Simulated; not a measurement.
# Ir2Mo3ZrGa6, PBE: a self-consistent calculation at fixed positions

Program: an electronic-structure code (development build), plane waves with its own PAW datasets. The cell is a crystal's, with a point defect. It was generated, and needn't be a real material.

## Input

Lengths are in Å, energies in eV and positions fractional. Keys for the starting density, mixing and convergence are left out.

```yaml
crystal:
  lattice:
    - [5.103051, -0.039573, 0.046894]
    - [-2.585797, 4.517752, -0.021912]
    - [0.071772, 0.002712, 7.957305]
  atoms:
    - { symbol: Ir, position: [0.001315, 0.996604, 0.000143] }
    - { symbol: Ir, position: [0.000517, 0.998509, 0.499358] }
    - { symbol: Mo, position: [0.668452, 0.328641, 0.551406] }
    - { symbol: Mo, position: [0.336313, 0.671448, 0.05108] }
    - { symbol: Mo, position: [0.663817, 0.333093, 0.94606] }
    - { symbol: Zr, position: [0.344486, 0.676858, 0.44184] }
    - { symbol: Ga, position: [0.32611, 0.162566, 0.252527] }
    - { symbol: Ga, position: [0.154948, 0.3144, 0.751268] }
    - { symbol: Ga, position: [0.84009, 0.158736, 0.252653] }
    - { symbol: Ga, position: [0.676039, 0.840717, 0.746149] }
    - { symbol: Ga, position: [0.83676, 0.673148, 0.249258] }
    - { symbol: Ga, position: [0.165742, 0.839843, 0.750209] }
kpoints:
  mp_grid: { grid: [4, 4, 3], shift: [0.0, 0.0, 0.0] }
magnetization:
  spin_polarized: false
scf:
  occupations: { method: fermi_dirac }
  lower_state_search: "off"
hamiltonian:
  pseudopotentials: { kind: paw }
  xc: pbe
basis:
  ecutwfc: 420
```

## Result

- Free energy: -65622.5068 eV per cell, -5468.5422 eV per atom (its zero depends on the PAW datasets)
- Energy extrapolated to zero smearing: -65622.3884 eV per cell
- Valence electrons: 166
- k-points at the start of the run: 26
- Spin: not polarised

Electrons near each atom are the smooth valence density's integral over a sphere (radii in Å: Ir 1.40, Mo 1.40, Zr 1.40, Ga 1.40). The spheres may overlap, only waves up to 11 Å⁻¹ are summed, and the values aren't ionic charges.

| Atom | Electrons |
|---|---|
| Ir 1 | 16.35 |
| Ir 2 | 16.42 |
| Mo 3 | 12.46 |
| Mo 4 | 12.43 |
| Mo 5 | 12.39 |
| Zr 6 | 10.11 |
| Ga 7 | 12.67 |
| Ga 8 | 12.61 |
| Ga 9 | 12.65 |
| Ga 10 | 12.65 |
| Ga 11 | 12.64 |
| Ga 12 | 12.63 |

Long-wave Fourier components of the smooth valence density, as its integral over the cell times exp(-iG·r), in electrons:

| h k l | d, Å | Re | Im |
|---|---|---|---|
| 0 0 1 | 7.956 | 1.50 | 0.35 |
| 0 1 0 | 4.498 | 21.4 | -1.52 |
| 1 -1 0 | 4.467 | 19.2 | -2.10 |
| 1 0 0 | 4.409 | 18.8 | 2.14 |
| 0 0 2 | 3.978 | -8.15 | -0.06 |
| 1 -1 1 | 3.921 | -6.94 | 0.44 |
| 0 1 1 | 3.917 | -7.28 | 2.43 |
| 0 1 -1 | 3.914 | 3.83 | 1.65 |
| 1 0 1 | 3.883 | 5.49 | -2.28 |
| 1 -1 -1 | 3.870 | 5.52 | 1.62 |
| 1 0 -1 | 3.830 | -6.98 | -2.57 |
| 1 -1 2 | 2.994 | -1.50 | -1.38 |
| 0 1 2 | 2.981 | -0.77 | -0.20 |
| 0 1 -2 | 2.978 | -4.13 | -0.92 |

This state isn't known to be the ground state.
